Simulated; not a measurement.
# Sr2MoMgO6, PBE: a self-consistent calculation at fixed positions

Program: an electronic-structure code (development build), plane waves with its own PAW datasets. The cell is strained, with displaced atoms. It was generated, and needn't be a real material.

## Input

Lengths are in Å, energies in eV and positions fractional. Keys for the starting density, mixing and convergence are left out.

```yaml
crystal:
  lattice:
    - [0.005966, 5.630466, -0.005461]
    - [5.615755, 0.005594, 0.068907]
    - [2.759914, 2.821269, -3.946658]
  atoms:
    - { symbol: Sr, position: [0.23926, 0.772854, 0.48109] }
    - { symbol: Sr, position: [0.727987, 0.241767, 0.516794] }
    - { symbol: Mo, position: [0.99911, 0.009831, 0.982331] }
    - { symbol: Mg, position: [0.531807, 0.503227, 0.98896] }
    - { symbol: O, position: [0.244751, 0.251019, 0.493666] }
    - { symbol: O, position: [0.758657, 0.738684, 0.503638] }
    - { symbol: O, position: [0.215433, 0.294337, 0.994077] }
    - { symbol: O, position: [0.806055, 0.718232, 0.971293] }
    - { symbol: O, position: [0.290212, 0.798016, 0.963367] }
    - { symbol: O, position: [0.71678, 0.223203, 0.024362] }
kpoints:
  mp_grid: { grid: [4, 4, 5], shift: [0.0, 0.5, 0.5] }
magnetization:
  spin_polarized: false
scf:
  occupations: { method: fermi_dirac }
  lower_state_search: "off"
hamiltonian:
  pseudopotentials: { kind: paw }
  xc: pbe
basis:
  ecutwfc: 420
```

## Result

- Free energy: -17383.1439 eV per cell, -1738.3144 eV per atom (its zero depends on the PAW datasets)
- Energy extrapolated to zero smearing: -17383.1437 eV per cell
- Valence electrons: 80
- k-points at the start of the run: 40
- Spin: not polarised

Electrons near each atom are the smooth valence density's integral over a sphere (radii in Å: Sr 1.40, Mo 1.40, Mg 1.40, O 0.95). The spheres may overlap, only waves up to 11 Å⁻¹ are summed, and the values aren't ionic charges.

| Atom | Electrons |
|---|---|
| Sr 1 | 8.07 |
| Sr 2 | 8.05 |
| Mo 3 | 13.07 |
| Mg 4 | 10.38 |
| O 5 | 5.70 |
| O 6 | 5.68 |
| O 7 | 5.64 |
| O 8 | 5.72 |
| O 9 | 5.67 |
| O 10 | 5.73 |

Long-wave Fourier components of the smooth valence density, as its integral over the cell times exp(-iG·r), in electrons:

| h k l | d, Å | Re | Im |
|---|---|---|---|
| 0 1 0 | 4.642 | 2.84 | -0.55 |
| 1 0 1 | 4.600 | 1.99 | 2.16 |
| 1 0 0 | 4.592 | 2.69 | 1.50 |
| 0 1 1 | 4.534 | -0.66 | -0.20 |
| 1 1 1 | 3.980 | 15.0 | -1.68 |
| 0 0 1 | 3.978 | 15.2 | 2.97 |
| 1 -1 0 | 3.971 | 14.0 | -3.79 |
| 1 -1 1 | 2.837 | 12.9 | 2.04 |
| 1 1 0 | 2.837 | 12.7 | -1.40 |
| 2 0 1 | 2.815 | 14.5 | 0.53 |
| 0 2 1 | 2.807 | 15.3 | 0.58 |
| 1 1 2 | 2.790 | 13.6 | -0.21 |
| 1 -1 -1 | 2.784 | 11.9 | -1.42 |
| 0 1 -1 | 2.421 | 0.28 | -0.51 |

This state isn't known to be the ground state.
